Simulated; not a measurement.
# Na4Ga4S8, revPBE: a self-consistent calculation at fixed positions

Program: an electronic-structure code (development build), plane waves with its own PAW datasets. The cell is a slab in vacuum. It was generated, and needn't be a real material.

## Input

Lengths are in Å, energies in eV and positions fractional. Keys for the starting density, mixing and convergence are left out.

```yaml
crystal:
  lattice:
    - [6.780027, 0.0, 0.0]
    - [2.271738, -5.049296, 0.0]
    - [0.0, 0.0, 18.0537]
  atoms:
    - { symbol: Na, position: [0.027099, 0.967144, 0.031266] }
    - { symbol: Na, position: [0.424684, 0.789777, 0.298902] }
    - { symbol: Na, position: [0.856138, 0.046467, 0.222303] }
    - { symbol: Na, position: [0.218073, 0.868832, 0.491632] }
    - { symbol: Ga, position: [0.212524, 0.346068, 0.155138] }
    - { symbol: Ga, position: [0.608329, 0.156568, 0.422165] }
    - { symbol: Ga, position: [0.601701, 0.676834, 0.074717] }
    - { symbol: Ga, position: [0.016494, 0.490526, 0.35195] }
    - { symbol: S, position: [0.909514, 0.293886, 0.121445] }
    - { symbol: S, position: [0.333141, 0.123038, 0.402543] }
    - { symbol: S, position: [0.51624, 0.978672, 0.183216] }
    - { symbol: S, position: [0.909085, 0.780065, 0.457499] }
    - { symbol: S, position: [0.102123, 0.66302, 0.272281] }
    - { symbol: S, position: [0.561539, 0.422572, 0.531852] }
    - { symbol: S, position: [0.317737, 0.611569, 0.053995] }
    - { symbol: S, position: [0.761135, 0.344085, 0.325585] }
kpoints:
  mp_grid: { grid: [3, 4, 1], shift: [0.5, 0.0, 0.0] }
magnetization:
  spin_polarized: false
scf:
  occupations: { method: gaussian, width: 0.0392 }
  lower_state_search: "off"
hamiltonian:
  pseudopotentials: { kind: paw }
  xc: revpbe
basis:
  ecutwfc: 420
```

## Result

- Free energy: -28344.0988 eV per cell, -1771.5062 eV per atom (its zero depends on the PAW datasets)
- Energy extrapolated to zero smearing: -28344.0890 eV per cell
- Valence electrons: 136
- k-points at the start of the run: 7
- Spin: not polarised

Electrons near each atom are the smooth valence density's integral over a sphere (radii in Å: Na 1.40, Ga 1.40, S 1.32). The spheres may overlap, only waves up to 11 Å⁻¹ are summed, and the values aren't ionic charges.

| Atom | Electrons |
|---|---|
| Na 1 | 8.68 |
| Na 2 | 8.50 |
| Na 3 | 8.80 |
| Na 4 | 8.44 |
| Ga 5 | 11.96 |
| Ga 6 | 12.47 |
| Ga 7 | 12.06 |
| Ga 8 | 12.62 |
| S 9 | 5.45 |
| S 10 | 5.67 |
| S 11 | 5.36 |
| S 12 | 5.32 |
| S 13 | 5.68 |
| S 14 | 5.09 |
| S 15 | 5.47 |
| S 16 | 5.45 |

Long-wave Fourier components of the smooth valence density, as the integral over the cell of the density times exp(-iG·r), in electrons:

| h k l | d, Å | Re | Im |
|---|---|---|---|
| 0 0 1 | 18.054 | -9.40 | -78.3 |
| 0 0 2 | 9.027 | 11.5 | -1.07 |
| 1 0 0 | 6.183 | 1.67 | -3.85 |
| 0 0 3 | 6.018 | -3.26 | -30.0 |
| 1 0 1 | 5.849 | 2.79 | -7.40 |
| 1 0 -1 | 5.849 | 5.79 | 3.17 |
| 1 0 2 | 5.101 | -12.3 | 2.44 |
| 1 0 -2 | 5.101 | -3.46 | -3.98 |
| 1 1 0 | 5.058 | 3.73 | 0.37 |
| 0 1 0 | 5.049 | 0.93 | 2.06 |
| 1 1 1 | 4.870 | 2.36 | -4.31 |
| 1 1 -1 | 4.870 | 1.03 | -24.0 |
| 0 1 1 | 4.863 | -7.60 | 8.65 |
| 0 1 -1 | 4.863 | -0.74 | 4.87 |

This state isn't known to be the ground state.
